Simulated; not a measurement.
# Th, a composed functional: a self-consistent calculation at fixed positions

Program: an electronic-structure code (development build), plane waves with its own PAW datasets. The system is an isolated atom, molecule or cluster in a periodic box.

## Input

Lengths are in Å, energies in eV and positions fractional. Keys for the starting density, mixing and convergence are left out.

```yaml
crystal:
  lattice:
    - [8.04121, 0.0, 0.0]
    - [0.0, 8.327001, 0.0]
    - [0.0, 0.0, 8.267309]
  atoms:
    - { symbol: Th, position: [0.5, 0.5, 0.5], spin: -1.26 }
kpoints:
  mp_grid: { grid: [1, 1, 1], shift: [0.0, 0.0, 0.0] }
magnetization:
  spin_polarized: true
scf:
  occupations: { method: gaussian, width: 0.0913 }
hamiltonian:
  pseudopotentials: { kind: paw }
  xc: { exchange: { b88: 0.6, rpw86: 0.4 }, correlation: pbesol }
basis:
  ecutwfc: 420
```

## Result

- Free energy: -13315.2540 eV per cell, -13315.2540 eV per atom (its zero depends on the PAW datasets)
- Energy extrapolated to zero smearing: -13315.2529 eV per cell
- Valence electrons: 12
- k-points at the start of the run: 1 (the crystal's symmetry wasn't imposed)
- Spin: collinear
- Total spin moment of the cell: about -2.0 μB

Electrons near each atom are the smooth valence density's integral over a sphere (radii in Å: Th 1.40). The spheres may overlap, only waves up to 11 Å⁻¹ are summed, and the values aren't ionic charges. The spin moments are the program's own, from other spheres that don't overlap.

| Atom | Electrons | Spin moment, μB |
|---|---|---|
| Th 1 | 8.39 | -1.97 |

Long-wave Fourier components of the smooth valence density, as its integral over the cell times exp(-iG·r), in electrons:

| h k l | d, Å | Re | Im |
|---|---|---|---|
| 0 1 0 | 8.327 | -9.94 | 0.00 |
| 0 0 1 | 8.267 | -9.91 | 0.00 |
| 1 0 0 | 8.041 | -9.80 | 0.00 |
| 0 1 1 | 5.867 | 8.33 | 0.00 |
| 0 1 -1 | 5.867 | 8.35 | 0.03 |
| 1 1 0 | 5.784 | 8.25 | 0.00 |
| 1 -1 0 | 5.784 | 8.27 | 0.03 |
| 1 0 1 | 5.764 | 8.23 | 0.00 |
| 1 0 -1 | 5.764 | 8.24 | -0.03 |
| 1 1 1 | 4.739 | -6.95 | 0.00 |
| 1 1 -1 | 4.739 | -7.04 | 0.00 |
| 1 -1 1 | 4.739 | -7.05 | 0.00 |
| 1 -1 -1 | 4.739 | -7.04 | 0.00 |
| 0 2 0 | 4.163 | 6.36 | 0.00 |

This state isn't known to be the ground state.
